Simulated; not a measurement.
# Nd2Ge6Cr2, r2SCAN: a self-consistent calculation at fixed positions

Program: an electronic-structure code (development build), plane waves with its own PAW datasets. The cell is strained, with displaced atoms. It was generated, and needn't be a real material.

## Input

Lengths are in Å, energies in eV and positions fractional. Keys for the starting density, mixing and convergence are left out.

```yaml
crystal:
  lattice:
    - [6.257918, -0.027873, 0.022834]
    - [-3.153097, 5.507684, 0.010597]
    - [0.021213, 0.023615, 5.811757]
  atoms:
    - { symbol: Nd, position: [0.371604, 0.65738, 0.789906] }
    - { symbol: Nd, position: [0.664231, 0.356603, 0.262819] }
    - { symbol: Ge, position: [0.222037, 0.406505, 0.268812] }
    - { symbol: Ge, position: [0.816478, 0.193462, 0.790617] }
    - { symbol: Ge, position: [0.613275, 0.787088, 0.265776] }
    - { symbol: Ge, position: [0.791833, 0.592742, 0.738721] }
    - { symbol: Ge, position: [0.182836, 0.79031, 0.223531] }
    - { symbol: Ge, position: [0.363591, 0.186352, 0.742002] }
    - { symbol: Cr, position: [0.996425, 0.941135, 0.009842] }
    - { symbol: Cr, position: [0.030161, 0.995233, 0.492649] }
kpoints:
  mp_grid: { grid: [4, 4, 3], shift: [0.5, 0.5, 0.0] }
magnetization:
  spin_polarized: false
scf:
  occupations: { method: fermi_dirac, width: 0.0247 }
  lower_state_search: standard
hamiltonian:
  pseudopotentials: { kind: paw }
  xc: r2scan
basis:
  ecutwfc: 500
```

## Result

- Free energy: -47269.0481 eV per cell, -4726.9048 eV per atom (its zero depends on the PAW datasets)
- Energy extrapolated to zero smearing: -47269.0102 eV per cell
- Valence electrons: 140
- k-points at the start of the run: 24
- Spin: not polarised

Electrons near each atom are the smooth valence density's integral over a sphere (radii in Å: Nd 1.40, Ge 1.40, Cr 1.40). The spheres may overlap, only waves up to 11 Å⁻¹ are summed, and the values aren't ionic charges.

| Atom | Electrons |
|---|---|
| Nd 1 | 11.58 |
| Nd 2 | 11.51 |
| Ge 3 | 13.06 |
| Ge 4 | 12.88 |
| Ge 5 | 13.10 |
| Ge 6 | 13.10 |
| Ge 7 | 13.24 |
| Ge 8 | 13.08 |
| Cr 9 | 13.50 |
| Cr 10 | 13.37 |

Long-wave Fourier components of the smooth valence density, as its integral over the cell times exp(-iG·r), in electrons:

| h k l | d, Å | Re | Im |
|---|---|---|---|
| 0 0 1 | 5.811 | 2.86 | -1.78 |
| 0 1 0 | 5.493 | 5.57 | 6.38 |
| 1 -1 0 | 5.458 | 18.8 | -6.07 |
| 1 0 0 | 5.417 | 9.33 | -2.04 |
| 0 1 1 | 4.008 | 17.1 | 7.32 |
| 1 -1 1 | 3.983 | 3.69 | 1.08 |
| 1 0 1 | 3.983 | -10.6 | 0.61 |
| 0 1 -1 | 3.976 | -14.7 | 2.63 |
| 1 -1 -1 | 3.974 | -14.9 | 1.55 |
| 1 0 -1 | 3.942 | 14.0 | 1.94 |
| 1 -2 0 | 3.173 | 16.1 | -8.53 |
| 1 1 0 | 3.149 | 19.9 | -1.15 |
| 2 -1 0 | 3.129 | 13.1 | -11.4 |
| 0 0 2 | 2.906 | -48.0 | 7.04 |

This state isn't known to be the ground state.
